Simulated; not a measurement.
# Tl2K2O2Si4Ta4Rh4, PBE: a self-consistent calculation at fixed positions

Program: an electronic-structure code (development build), plane waves with its own PAW datasets. The cell is a stack of two films. It was generated, and needn't be a real material.

## Input

Lengths are in Å, energies in eV and positions fractional. Keys for the starting density, mixing and convergence are left out.

```yaml
crystal:
  lattice:
    - [3.680714, -0.10099, -0.049004]
    - [0.173416, -6.199295, -0.099408]
    - [-0.189609, 0.223994, 14.531047]
  atoms:
    - { symbol: Tl, position: [0.78622, 0.053681, 0.307427] }
    - { symbol: Tl, position: [0.335263, 0.231951, 0.116036] }
    - { symbol: K, position: [0.787526, 0.721215, 0.115105] }
    - { symbol: K, position: [0.333599, 0.538082, 0.317873] }
    - { symbol: O, position: [0.287657, 0.897338, 0.210851] }
    - { symbol: O, position: [0.802547, 0.388323, 0.214764] }
    - { symbol: Si, position: [0.8354, 0.714267, 0.916709] }
    - { symbol: Si, position: [0.314765, 0.673804, 0.66274] }
    - { symbol: Si, position: [0.843348, 0.228651, 0.519731] }
    - { symbol: Si, position: [0.363181, 0.147571, 0.784082] }
    - { symbol: Ta, position: [0.822337, 0.983318, 0.679367] }
    - { symbol: Ta, position: [0.317583, 0.416523, 0.943872] }
    - { symbol: Ta, position: [0.847101, 0.480354, 0.770518] }
    - { symbol: Ta, position: [0.349187, 0.933371, 0.511938] }
    - { symbol: Rh, position: [0.829046, 0.08334, 0.88516] }
    - { symbol: Rh, position: [0.356443, 0.281623, 0.625002] }
    - { symbol: Rh, position: [0.822061, 0.588948, 0.555745] }
    - { symbol: Rh, position: [0.317213, 0.795051, 0.824247] }
kpoints:
  mp_grid: { grid: [5, 3, 2], shift: [0.5, 0.5, 0.0] }
magnetization:
  spin_polarized: false
scf:
  occupations: { method: fermi_dirac }
  lower_state_search: "off"
hamiltonian:
  pseudopotentials: { kind: paw }
  xc: pbe
basis:
  ecutwfc: 420
```

## Result

- Free energy: -94984.0870 eV per cell, -5276.8937 eV per atom (its zero depends on the PAW datasets)
- Energy extrapolated to zero smearing: -94983.8850 eV per cell
- Valence electrons: 192
- k-points at the start of the run: 16
- Spin: not polarised

Electrons near each atom are the smooth valence density's integral over a sphere (radii in Å: Tl 1.40, K 1.40, O 0.95, Si 1.40, Ta 1.40, Rh 1.40). The spheres may overlap, only waves up to 11 Å⁻¹ are summed, and the values aren't ionic charges.

| Atom | Electrons |
|---|---|
| Tl 1 | 11.20 |
| Tl 2 | 11.26 |
| K 3 | 7.98 |
| K 4 | 7.92 |
| O 5 | 5.50 |
| O 6 | 5.52 |
| Si 7 | 4.05 |
| Si 8 | 4.00 |
| Si 9 | 3.89 |
| Si 10 | 4.28 |
| Ta 11 | 11.35 |
| Ta 12 | 11.07 |
| Ta 13 | 11.20 |
| Ta 14 | 11.10 |
| Rh 15 | 16.55 |
| Rh 16 | 16.71 |
| Rh 17 | 16.45 |
| Rh 18 | 16.83 |

Long-wave Fourier components of the smooth valence density, as its integral over the cell times exp(-iG·r), in electrons:

| h k l | d, Å | Re | Im |
|---|---|---|---|
| 0 0 1 | 14.522 | -2.95 | 36.3 |
| 0 0 2 | 7.261 | -15.2 | -8.36 |
| 0 1 0 | 6.190 | 5.17 | -6.33 |
| 0 1 -1 | 5.758 | 4.63 | -4.46 |
| 0 1 1 | 5.633 | -2.47 | -4.71 |
| 0 0 3 | 4.841 | -20.4 | 33.8 |
| 0 1 -2 | 4.783 | 2.19 | -12.4 |
| 0 1 2 | 4.642 | -17.5 | 9.26 |
| 0 1 -3 | 3.871 | -15.3 | -19.6 |
| 0 1 3 | 3.758 | 2.98 | -20.5 |
| 1 0 0 | 3.676 | -4.60 | 2.72 |
| 0 0 4 | 3.631 | -18.3 | -20.0 |
| 1 0 -1 | 3.585 | 2.04 | -7.79 |
| 1 0 1 | 3.542 | 1.15 | -1.30 |

This state isn't known to be the ground state.
